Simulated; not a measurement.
# Au4B4Cl2, r2SCAN: a self-consistent calculation at fixed positions

Program: an electronic-structure code (development build), plane waves with its own PAW datasets. The cell is a known structure type with other elements put in, then strained and with its atoms displaced. It was generated, and needn't be a real material.

## Input

Lengths are in Å, energies in eV and positions fractional. Keys for the starting density, mixing and convergence are left out.

```yaml
crystal:
  lattice:
    - [0.072656, 5.018536, 3.084794]
    - [0.004808, -5.00901, 3.069477]
    - [5.681656, 0.034976, -3.004183]
  atoms:
    - { symbol: Au, position: [0.734198, 0.491907, 0.976148] }
    - { symbol: Au, position: [0.994027, 0.775155, 0.531536] }
    - { symbol: Au, position: [0.266833, 0.513215, 0.013261] }
    - { symbol: Au, position: [0.000551, 0.316566, 0.526857] }
    - { symbol: B, position: [0.711602, 0.793777, 0.253043] }
    - { symbol: B, position: [0.065949, 0.505504, 0.265247] }
    - { symbol: B, position: [0.281412, 0.205305, 0.733566] }
    - { symbol: B, position: [0.922889, 0.544742, 0.771238] }
    - { symbol: Cl, position: [0.357682, 0.164894, 0.259959] }
    - { symbol: Cl, position: [0.631084, 0.851249, 0.727944] }
kpoints:
  mp_grid: { grid: [4, 4, 3], shift: [0.5, 0.5, 0.0] }
magnetization:
  spin_polarized: false
scf:
  occupations: { method: fermi_dirac }
  lower_state_search: "off"
hamiltonian:
  pseudopotentials: { kind: paw }
  xc: r2scan
basis:
  ecutwfc: 500
```

## Result

- Free energy: -55439.3258 eV per cell, -5543.9326 eV per atom (its zero depends on the PAW datasets)
- Energy extrapolated to zero smearing: -55439.2899 eV per cell
- Valence electrons: 102
- k-points at the start of the run: 24
- Spin: not polarised

Electrons near each atom are the smooth valence density's integral over a sphere (radii in Å: Au 1.40, B 1.15, Cl 1.28). The spheres may overlap, only waves up to 11 Å⁻¹ are summed, and the values aren't ionic charges.

| Atom | Electrons |
|---|---|
| Au 1 | 18.16 |
| Au 2 | 18.07 |
| Au 3 | 18.00 |
| Au 4 | 18.02 |
| B 5 | 2.44 |
| B 6 | 2.49 |
| B 7 | 2.59 |
| B 8 | 2.98 |
| Cl 9 | 6.13 |
| Cl 10 | 6.14 |

Long-wave Fourier components of the smooth valence density, as its integral over the cell times exp(-iG·r), in electrons:

| h k l | d, Å | Re | Im |
|---|---|---|---|
| 0 0 1 | 5.719 | -1.05 | 6.99 |
| 1 -1 0 | 5.013 | 0.98 | -1.35 |
| 1 0 0 | 4.825 | 23.5 | 0.33 |
| 0 1 0 | 4.788 | -31.5 | 1.95 |
| 0 1 -1 | 4.736 | -21.5 | 0.52 |
| 1 0 -1 | 4.721 | -22.8 | -5.81 |
| 1 -1 1 | 3.796 | 1.81 | -0.27 |
| 1 -1 -1 | 3.745 | 4.99 | 1.18 |
| 1 0 1 | 3.128 | -32.7 | 3.76 |
| 0 1 1 | 3.104 | -25.5 | -1.39 |
| 1 1 -1 | 3.076 | 4.01 | -0.38 |
| 0 1 -2 | 3.061 | -30.0 | 2.59 |
| 1 0 -2 | 3.044 | 27.2 | 7.84 |
| 2 -1 0 | 2.865 | 11.7 | -1.59 |

This state isn't known to be the ground state.
